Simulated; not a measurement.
# Fe2C2O6, r2SCAN +U: a self-consistent calculation at fixed positions

Program: an electronic-structure code (development build), plane waves with its own PAW datasets. The cell matches entry 9016410 of the Crystallography Open Database, at 0.999 times its volume per atom.

## Input

Lengths are in Å, energies in eV and positions fractional. Keys for the starting density, mixing and convergence are left out.

```yaml
crystal:
  lattice:
    - [2.24934, 1.29865895, 4.41537444]
    - [-2.24934, 1.29865895, 4.41537444]
    - [0.0, -2.5973179, 4.41537444]
  atoms:
    - { symbol: Fe, position: [0.0, 0.0, 0.0], spin: 4.0 }
    - { symbol: Fe, position: [0.5, 0.5, 0.5], spin: -4.0 }
    - { symbol: C, position: [0.25, 0.25, 0.25] }
    - { symbol: C, position: [0.75, 0.75, 0.75] }
    - { symbol: O, position: [0.53, 0.97, 0.25] }
    - { symbol: O, position: [0.25, 0.53, 0.97] }
    - { symbol: O, position: [0.97, 0.25, 0.53] }
    - { symbol: O, position: [0.47, 0.03, 0.75] }
    - { symbol: O, position: [0.75, 0.47, 0.03] }
    - { symbol: O, position: [0.03, 0.75, 0.47] }
kpoints:
  mp_grid: { grid: [5, 5, 5], shift: [0.5, 0.5, 0.5] }
magnetization:
  spin_polarized: true
scf:
  occupations: { method: fermi_dirac, width: 0.1322 }
hamiltonian:
  pseudopotentials: { kind: paw }
  xc: r2scan
  hubbard:
    projectors: all-electron-ortho-atomic
    sites: [{ species: Fe, l: d, u: 7.02, j: 0.57 }]
basis:
  ecutwfc: 500
```

## Result

- Free energy: -12880.9586 eV per cell, -1288.0959 eV per atom (its zero depends on the PAW datasets)
- Energy extrapolated to zero smearing: -12880.9586 eV per cell
- Valence electrons: 76
- k-points at the start of the run: 63 (the crystal's symmetry wasn't imposed)
- Spin: collinear
- Total spin moment of the cell: about 0.0 μB

Electrons near each atom are the smooth valence density's integral over a sphere (radii in Å: Fe 1.40, C 1.06, O 0.95). The spheres may overlap, only waves up to 11 Å⁻¹ are summed, and the values aren't ionic charges. The spin moments are the program's own, from other spheres that don't overlap.

| Atom | Electrons | Spin moment, μB |
|---|---|---|
| Fe 1 | 16.26 | 3.40 |
| Fe 2 | 16.26 | -3.40 |
| C 3 | 6.31 | 0.00 |
| C 4 | 6.31 | 0.00 |
| O 5 | 6.16 | 0.00 |
| O 6 | 6.16 | 0.00 |
| O 7 | 6.16 | 0.00 |
| O 8 | 6.16 | 0.00 |
| O 9 | 6.16 | 0.00 |
| O 10 | 6.16 | 0.00 |

Long-wave Fourier components of the smooth valence density, as its integral over the cell times exp(-iG·r), in electrons:

| h k l | d, Å | Re | Im |
|---|---|---|---|
| 0 1 0 | 3.738 | -0.03 | 0.00 |
| 1 0 0 | 3.738 | 0.03 | 0.00 |
| 1 1 0 | 3.358 | 13.5 | 0.00 |
| 0 1 1 | 3.358 | 13.6 | 0.00 |
| 1 0 1 | 3.358 | 13.6 | 0.00 |
| 1 1 2 | 2.523 | 28.7 | 0.00 |
| 1 2 1 | 2.523 | 28.7 | 0.00 |
| 2 1 1 | 2.523 | 28.7 | 0.00 |
| 0 1 -1 | 2.249 | 12.1 | 0.00 |
| 1 0 -1 | 2.249 | 12.1 | 0.00 |
| 1 -1 0 | 2.249 | 12.2 | 0.00 |
| 2 2 2 | 2.208 | -4.93 | 0.00 |
| 1 2 2 | 2.191 | -0.20 | 0.00 |
| 2 1 2 | 2.191 | 0.20 | 0.00 |

This state isn't known to be the ground state.
